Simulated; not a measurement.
# BeP2, r2SCAN: a self-consistent calculation at fixed positions

Program: an electronic-structure code (development build), plane waves with its own PAW datasets. The cell is a known structure type with other elements put in, then strained and with its atoms displaced. It was generated, and needn't be a real material.

## Input

Lengths are in Å, energies in eV and positions fractional. Keys for the starting density, mixing and convergence are left out.

```yaml
crystal:
  lattice:
    - [0.007711, 2.991241, 3.001825]
    - [2.998728, 0.015201, 2.994334]
    - [2.986576, 2.971598, 0.027354]
  atoms:
    - { symbol: Be, position: [0.951985, 0.988329, 0.059247] }
    - { symbol: P, position: [0.254998, 0.259699, 0.285235] }
    - { symbol: P, position: [0.740674, 0.780173, 0.735213] }
kpoints:
  mp_grid: { grid: [5, 5, 5], shift: [0.0, 0.0, 0.5] }
magnetization:
  spin_polarized: false
scf:
  occupations: { method: fermi_dirac }
  lower_state_search: "off"
hamiltonian:
  pseudopotentials: { kind: paw }
  xc: r2scan
basis:
  ecutwfc: 500
```

## Result

- Free energy: -1609.7368 eV per cell, -536.5789 eV per atom (its zero depends on the PAW datasets)
- Energy extrapolated to zero smearing: -1609.7147 eV per cell
- Valence electrons: 12
- k-points at the start of the run: 63
- Spin: not polarised

Electrons near each atom are the smooth valence density's integral over a sphere (radii in Å: Be 1.31, P 1.39). The spheres may overlap, only waves up to 11 Å⁻¹ are summed, and the values aren't ionic charges.

| Atom | Electrons |
|---|---|
| Be 1 | 1.62 |
| P 2 | 4.15 |
| P 3 | 4.16 |

Long-wave Fourier components of the smooth valence density, as its integral over the cell times exp(-iG·r), in electrons:

| h k l | d, Å | Re | Im |
|---|---|---|---|
| 1 1 1 | 3.463 | 1.28 | -0.09 |
| 1 0 0 | 3.451 | 0.45 | 0.23 |
| 0 1 0 | 3.439 | 0.95 | 0.03 |
| 0 0 1 | 3.421 | -0.05 | -0.23 |
| 0 1 1 | 2.989 | -2.87 | 0.47 |
| 1 1 0 | 2.984 | -2.93 | 0.60 |
| 1 0 1 | 2.974 | -2.83 | 0.13 |
| 2 1 1 | 2.119 | 0.91 | -0.11 |
| 1 2 1 | 2.119 | 0.93 | -0.25 |
| 1 -1 0 | 2.110 | 0.87 | 0.13 |
| 1 1 2 | 2.106 | 0.78 | -0.20 |
| 1 0 -1 | 2.105 | 0.76 | 0.10 |
| 0 1 -1 | 2.094 | 0.76 | -0.01 |
| 2 2 1 | 1.808 | -0.14 | 0.06 |

This state isn't known to be the ground state.
